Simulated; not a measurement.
# S8Pd2P2Na2, a composed functional: a self-consistent calculation at fixed positions

Program: an electronic-structure code (development build), plane waves with its own PAW datasets. The cell is strained, with displaced atoms. It was generated, and needn't be a real material.

## Input

Lengths are in Å, energies in eV and positions fractional. Keys for the starting density, mixing and convergence are left out.

```yaml
crystal:
  lattice:
    - [-0.106855, 7.588346, -0.081874]
    - [7.219604, -0.106855, -0.031834]
    - [3.583015, 3.809264, -6.012798]
  atoms:
    - { symbol: S, position: [0.279403, 0.498539, 0.737778] }
    - { symbol: S, position: [0.489153, 0.003889, 0.719321] }
    - { symbol: S, position: [0.987204, 0.778619, 0.71577] }
    - { symbol: S, position: [0.780733, 0.282105, 0.722219] }
    - { symbol: S, position: [0.177961, 0.669463, 0.297175] }
    - { symbol: S, position: [0.997814, 0.192267, 0.276712] }
    - { symbol: S, position: [0.545037, 0.00229, 0.245814] }
    - { symbol: S, position: [0.717129, 0.5238, 0.265899] }
    - { symbol: Pd, position: [0.022577, 0.459879, 0.017582] }
    - { symbol: Pd, position: [0.473575, 0.97909, 0.021632] }
    - { symbol: P, position: [0.245531, 0.770494, 0.476531] }
    - { symbol: P, position: [0.765076, 0.286051, 0.479337] }
    - { symbol: Na, position: [0.224863, 0.245318, 0.520025] }
    - { symbol: Na, position: [0.715761, 0.692871, 0.563172] }
kpoints:
  mp_grid: { grid: [3, 3, 3], shift: [0.5, 0.5, 0.0] }
magnetization:
  spin_polarized: false
scf:
  occupations: { method: fermi_dirac, width: 0.0647 }
  lower_state_search: "off"
hamiltonian:
  pseudopotentials: { kind: paw }
  xc: { exchange: r2scan, correlation: pbe }
basis:
  ecutwfc: 500
```

## Result

- Free energy: -25719.2011 eV per cell, -1837.0858 eV per atom (its zero depends on the PAW datasets)
- Energy extrapolated to zero smearing: -25719.2010 eV per cell
- Valence electrons: 112
- k-points at the start of the run: 14
- Spin: not polarised

Electrons near each atom are the smooth valence density's integral over a sphere (radii in Å: S 1.32, Pd 1.40, P 1.39, Na 1.40). The spheres may overlap, only waves up to 11 Å⁻¹ are summed, and the values aren't ionic charges.

| Atom | Electrons |
|---|---|
| S 1 | 5.73 |
| S 2 | 5.49 |
| S 3 | 5.50 |
| S 4 | 5.61 |
| S 5 | 5.48 |
| S 6 | 5.80 |
| S 7 | 5.58 |
| S 8 | 5.53 |
| Pd 9 | 18.00 |
| Pd 10 | 17.70 |
| P 11 | 5.31 |
| P 12 | 5.59 |
| Na 13 | 8.14 |
| Na 14 | 8.18 |

Long-wave Fourier components of the smooth valence density, as the integral over the cell of the density times exp(-iG·r), in electrons:

| h k l | d, Å | Re | Im |
|---|---|---|---|
| 1 0 1 | 6.463 | -2.36 | -5.39 |
| 1 0 0 | 6.333 | 1.38 | -3.20 |
| 0 1 1 | 6.198 | 1.94 | -2.85 |
| 0 1 0 | 6.147 | -3.25 | -2.11 |
| 0 0 1 | 5.955 | 2.99 | -0.68 |
| 1 -1 0 | 5.306 | -33.9 | 5.42 |
| 1 1 1 | 5.154 | -33.5 | -0.22 |
| 1 -1 1 | 3.979 | -31.4 | 12.5 |
| 1 -1 -1 | 3.944 | -35.4 | -0.76 |
| 1 1 2 | 3.940 | -35.4 | 3.21 |
| 1 1 0 | 3.855 | -34.1 | -9.08 |
| 2 0 1 | 3.792 | 35.1 | -1.07 |
| 0 2 1 | 3.609 | 36.0 | 6.71 |
| 1 0 2 | 3.550 | 4.07 | -4.17 |

This state isn't known to be the ground state.
